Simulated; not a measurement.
# MoF2, r2SCAN: a self-consistent calculation at fixed positions

Program: an electronic-structure code (development build), plane waves with its own PAW datasets. The system is an isolated atom, molecule or cluster in a periodic box.

## Input

Lengths are in Å, energies in eV and positions fractional. Keys for the starting density, mixing and convergence are left out.

```yaml
crystal:
  lattice:
    - [12.61437, 0.0, 0.0]
    - [0.0, 12.61437, 0.0]
    - [0.0, 0.0, 12.61437]
  atoms:
    - { symbol: Mo, position: [0.5, 0.5, 0.5], spin: 2 }
    - { symbol: F, position: [0.626093795, 0.5, 0.587475114] }
    - { symbol: F, position: [0.373906205, 0.5, 0.587475114] }
kpoints:
  mp_grid: { grid: [1, 1, 1], shift: [0.0, 0.0, 0.0] }
magnetization:
  spin_polarized: true
scf:
  occupations: { method: fermi_dirac, width: 0.0521 }
hamiltonian:
  pseudopotentials: { kind: paw }
  xc: r2scan
basis:
  ecutwfc: 500
```

## Result

- Free energy: -6583.9570 eV per cell, -2194.6523 eV per atom (its zero depends on the PAW datasets)
- Energy extrapolated to zero smearing: -6583.9570 eV per cell
- Valence electrons: 28
- k-points at the start of the run: 1
- Spin: collinear
- Total spin moment of the cell: about 4.0 μB

Electrons near each atom are the smooth valence density's integral over a sphere (radii in Å: Mo 1.40, F 0.96). The spheres may overlap, only waves up to 11 Å⁻¹ are summed, and the values aren't ionic charges. The spin moments are the program's own, from other spheres that don't overlap.

| Atom | Electrons | Spin moment, μB |
|---|---|---|
| Mo 1 | 12.49 | 1.75 |
| F 2 | 6.70 | 0.04 |
| F 3 | 6.70 | 0.04 |

Long-wave Fourier components of the smooth valence density, as its integral over the cell times exp(-iG·r), in electrons:

| h k l | d, Å | Re | Im |
|---|---|---|---|
| 0 0 1 | 12.614 | -25.1 | 7.52 |
| 0 1 0 | 12.614 | -27.2 | 0.00 |
| 1 0 0 | 12.614 | -23.0 | 0.00 |
| 0 1 1 | 8.920 | 24.5 | -7.40 |
| 0 1 -1 | 8.920 | 24.5 | 7.40 |
| 1 0 1 | 8.920 | 20.9 | -5.17 |
| 1 0 -1 | 8.920 | 20.9 | 5.17 |
| 1 1 0 | 8.920 | 22.3 | 0.00 |
| 1 -1 0 | 8.920 | 22.3 | 0.00 |
| 1 1 1 | 7.283 | -20.3 | 5.09 |
| 1 1 -1 | 7.283 | -20.3 | -5.09 |
| 1 -1 1 | 7.283 | -20.3 | 5.09 |
| 1 -1 -1 | 7.283 | -20.3 | -5.09 |
| 0 0 2 | 6.307 | 17.8 | -12.2 |

This state isn't known to be the ground state.
